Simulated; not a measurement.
# Pb2I2F2, a composed functional: a self-consistent calculation at fixed positions

Program: an electronic-structure code (development build), plane waves with its own PAW datasets. The cell is strained, with displaced atoms. It was generated, and needn't be a real material.

## Input

Lengths are in Å, energies in eV and positions fractional. Keys for the starting density, mixing and convergence are left out.

```yaml
crystal:
  lattice:
    - [4.250673, -0.065901, -0.095923]
    - [-0.065901, 4.357443, 0.027379]
    - [-0.199208, 0.05686, 9.270381]
  atoms:
    - { symbol: Pb, position: [0.292626, 0.32122, 0.175595] }
    - { symbol: Pb, position: [0.759099, 0.638511, 0.82917] }
    - { symbol: I, position: [0.266281, 0.253726, 0.676131] }
    - { symbol: I, position: [0.676793, 0.724409, 0.349098] }
    - { symbol: F, position: [0.802436, 0.273453, 0.022648] }
    - { symbol: F, position: [0.258789, 0.772958, 0.980812] }
kpoints:
  mp_grid: { grid: [4, 4, 2], shift: [0.5, 0.0, 0.0] }
magnetization:
  spin_polarized: false
scf:
  occupations: { method: fermi_dirac }
  lower_state_search: "off"
hamiltonian:
  pseudopotentials: { kind: paw }
  xc: { exchange: r2scan, correlation: pbe }
basis:
  ecutwfc: 500
```

## Result

- Free energy: -40516.2146 eV per cell, -6752.7024 eV per atom (its zero depends on the PAW datasets)
- Energy extrapolated to zero smearing: -40516.2146 eV per cell
- Valence electrons: 76
- k-points at the start of the run: 16
- Spin: not polarised

Electrons near each atom are the smooth valence density's integral over a sphere (radii in Å: Pb 1.40, I 1.40, F 0.96). The spheres may overlap, only waves up to 11 Å⁻¹ are summed, and the values aren't ionic charges.

| Atom | Electrons |
|---|---|
| Pb 1 | 11.75 |
| Pb 2 | 11.76 |
| I 3 | 15.14 |
| I 4 | 15.14 |
| F 5 | 6.71 |
| F 6 | 6.69 |

Long-wave Fourier components of the smooth valence density, as its integral over the cell times exp(-iG·r), in electrons:

| h k l | d, Å | Re | Im |
|---|---|---|---|
| 0 0 1 | 9.263 | 9.04 | 1.01 |
| 0 0 2 | 4.631 | -11.6 | 2.06 |
| 0 1 0 | 4.356 | -13.0 | -1.45 |
| 1 0 0 | 4.246 | -7.36 | -1.32 |
| 0 1 1 | 3.959 | 2.32 | -2.01 |
| 1 0 -1 | 3.926 | -0.85 | -6.57 |
| 0 1 -1 | 3.925 | -8.88 | -1.80 |
| 1 0 1 | 3.797 | 9.87 | 4.63 |
| 1 0 -2 | 3.200 | 32.1 | 5.32 |
| 0 1 2 | 3.191 | -26.7 | 1.51 |
| 0 1 -2 | 3.155 | 37.4 | 6.44 |
| 0 0 3 | 3.088 | 15.3 | -4.54 |
| 1 -1 0 | 3.087 | 22.2 | -1.11 |
| 1 0 2 | 3.064 | -21.8 | 0.89 |

This state isn't known to be the ground state.
